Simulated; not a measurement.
# Rb5Er, a composed functional: a self-consistent calculation at fixed positions

Program: an electronic-structure code (development build), plane waves with its own PAW datasets. The cell is a known structure type with other elements put in, at an estimated volume. It was generated, and needn't be a real material.

## Input

Lengths are in Å, energies in eV and positions fractional. Keys for the starting density, mixing and convergence are left out.

```yaml
crystal:
  lattice:
    - [0.0, 4.818147, 4.818147]
    - [4.818147, 0.0, 4.818147]
    - [4.818147, 4.818147, 0.0]
  atoms:
    - { symbol: Rb, position: [0.625, 0.625, 0.625] }
    - { symbol: Rb, position: [0.125, 0.625, 0.625] }
    - { symbol: Rb, position: [0.625, 0.625, 0.125] }
    - { symbol: Rb, position: [0.625, 0.125, 0.625] }
    - { symbol: Er, position: [0.0, 0.0, 0.0] }
    - { symbol: Rb, position: [0.25, 0.25, 0.25] }
kpoints:
  mp_grid: { grid: [2, 2, 2], shift: [0, 0, 0] }
magnetization:
  spin_polarized: false
scf:
  occupations: { method: fermi_dirac }
hamiltonian:
  pseudopotentials: { kind: paw }
  xc: { exchange: pbe, correlation: pbe, exx: { coeff: 0.289 } }
basis:
  ecutwfc: 420
```

## Result

The hybrid ran on the mesh above. Its free energy and density were then corrected to a 3×3×3 mesh, by adding the change that a PBE run showed between the two meshes.

- Free energy: -28425.3165 eV per cell, -4737.5528 eV per atom (its zero depends on the PAW datasets)
- Valence electrons: 67
- k-points at the start of the run: 3
- Spin: not polarised

Electrons near each atom are the smooth valence density's integral over a sphere (radii in Å: Rb 1.40, Er 1.40). The spheres may overlap, only waves up to 11 Å⁻¹ are summed, and the values aren't ionic charges.

| Atom | Electrons |
|---|---|
| Rb 1 | 7.54 |
| Rb 2 | 7.54 |
| Rb 3 | 7.54 |
| Rb 4 | 7.54 |
| Er 5 | 20.01 |
| Rb 6 | 7.50 |

Long-wave Fourier components of the smooth valence density, as its integral over the cell times exp(-iG·r), in electrons:

| h k l | d, Å | Re | Im |
|---|---|---|---|
| 0 0 1 | 5.564 | 9.43 | 2.72 |
| 0 1 0 | 5.564 | 9.43 | 2.72 |
| 1 0 0 | 5.564 | 9.43 | 2.72 |
| 1 1 1 | 5.564 | 9.43 | -2.72 |
| 0 1 1 | 4.818 | 11.8 | 0.00 |
| 1 0 1 | 4.818 | 11.8 | 0.00 |
| 1 1 0 | 4.818 | 11.8 | 0.00 |
| 0 1 -1 | 3.407 | 20.5 | 0.00 |
| 1 0 -1 | 3.407 | 20.5 | 0.00 |
| 1 1 2 | 3.407 | 20.5 | 0.00 |
| 1 2 1 | 3.407 | 20.5 | 0.00 |
| 1 -1 0 | 3.407 | 20.5 | 0.00 |
| 2 1 1 | 3.407 | 20.5 | 0.00 |
| 0 1 2 | 2.905 | 19.9 | 9.50 |

This state isn't known to be the ground state.
